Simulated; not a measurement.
# Fe2Rb2S3, PBE +U: a self-consistent calculation at fixed positions

Program: an electronic-structure code (development build), plane waves with its own PAW datasets. The cell is a crystal's, with a point defect. It was generated, and needn't be a real material.

## Input

Lengths are in Å, energies in eV and positions fractional. Keys for the starting density, mixing and convergence are left out.

```yaml
crystal:
  lattice:
    - [3.670232, 5.946652, -0.052995]
    - [3.606109, -5.907155, 0.024173]
    - [2.072441, 0.044323, -5.155895]
  atoms:
    - { symbol: Fe, position: [0.004327, 0.000589, 0.737234], spin: 4.0 }
    - { symbol: Fe, position: [0.995663, 0.006042, 0.253389], spin: 4.0 }
    - { symbol: Rb, position: [0.354372, 0.643772, 0.749175], spin: 0.0 }
    - { symbol: Rb, position: [0.6464, 0.360017, 0.241568], spin: 0.0 }
    - { symbol: S, position: [0.312075, 0.108215, 0.893833], spin: 0.0 }
    - { symbol: S, position: [0.895533, 0.68573, 0.603894], spin: 0.0 }
    - { symbol: S, position: [0.692355, 0.898863, 0.103884], spin: 0.0 }
kpoints:
  mp_grid: { grid: [3, 3, 4], shift: [0.0, 0.5, 0.0] }
magnetization:
  spin_polarized: true
scf:
  occupations: { method: gaussian, width: 0.0173 }
hamiltonian:
  pseudopotentials: { kind: paw }
  xc: pbe
  hubbard:
    projectors: atomic
    sites: [{ species: Fe, l: d, u_eff: 5.46 }]
    double_counting: amf
basis:
  ecutwfc: 420
```

## Result

- Free energy: -18210.6552 eV per cell, -2601.5222 eV per atom (its zero depends on the PAW datasets)
- Energy extrapolated to zero smearing: -18210.6552 eV per cell
- Valence electrons: 68
- k-points at the start of the run: 19
- Spin: collinear
- Total spin moment of the cell: about 0.0 μB

Electrons near each atom are the smooth valence density's integral over a sphere (radii in Å: Fe 1.40, Rb 1.40, S 1.32). The spheres may overlap, only waves up to 11 Å⁻¹ are summed, and the values aren't ionic charges. The spin moments are the program's own, from other spheres that don't overlap.

| Atom | Electrons | Spin moment, μB |
|---|---|---|
| Fe 1 | 15.31 | -0.04 |
| Fe 2 | 15.29 | -0.02 |
| Rb 3 | 7.44 | 0.00 |
| Rb 4 | 7.45 | 0.00 |
| S 5 | 5.32 | -0.01 |
| S 6 | 5.35 | 0.00 |
| S 7 | 5.35 | 0.04 |

Long-wave Fourier components of the smooth valence density, as its integral over the cell times exp(-iG·r), in electrons:

| h k l | d, Å | Re | Im |
|---|---|---|---|
| 1 -1 0 | 5.926 | 29.4 | -4.42 |
| 1 0 0 | 5.872 | 20.3 | 3.19 |
| 0 1 0 | 5.846 | 25.8 | 4.04 |
| 0 0 1 | 5.147 | 2.66 | 2.92 |
| 1 0 1 | 4.734 | 7.18 | 0.23 |
| 0 1 1 | 4.677 | -3.81 | -4.71 |
| 1 -1 1 | 3.911 | -3.20 | 3.22 |
| 1 -1 -1 | 3.862 | 2.34 | 2.10 |
| 1 1 1 | 3.484 | -2.14 | -2.98 |
| 2 -1 0 | 3.416 | 28.9 | -1.41 |
| 1 -2 0 | 3.401 | 34.6 | 1.88 |
| 1 1 0 | 3.370 | 25.3 | 1.22 |
| 0 1 -1 | 3.366 | 10.9 | -1.82 |
| 1 0 -1 | 3.354 | -15.9 | -2.60 |

This state isn't known to be the ground state.
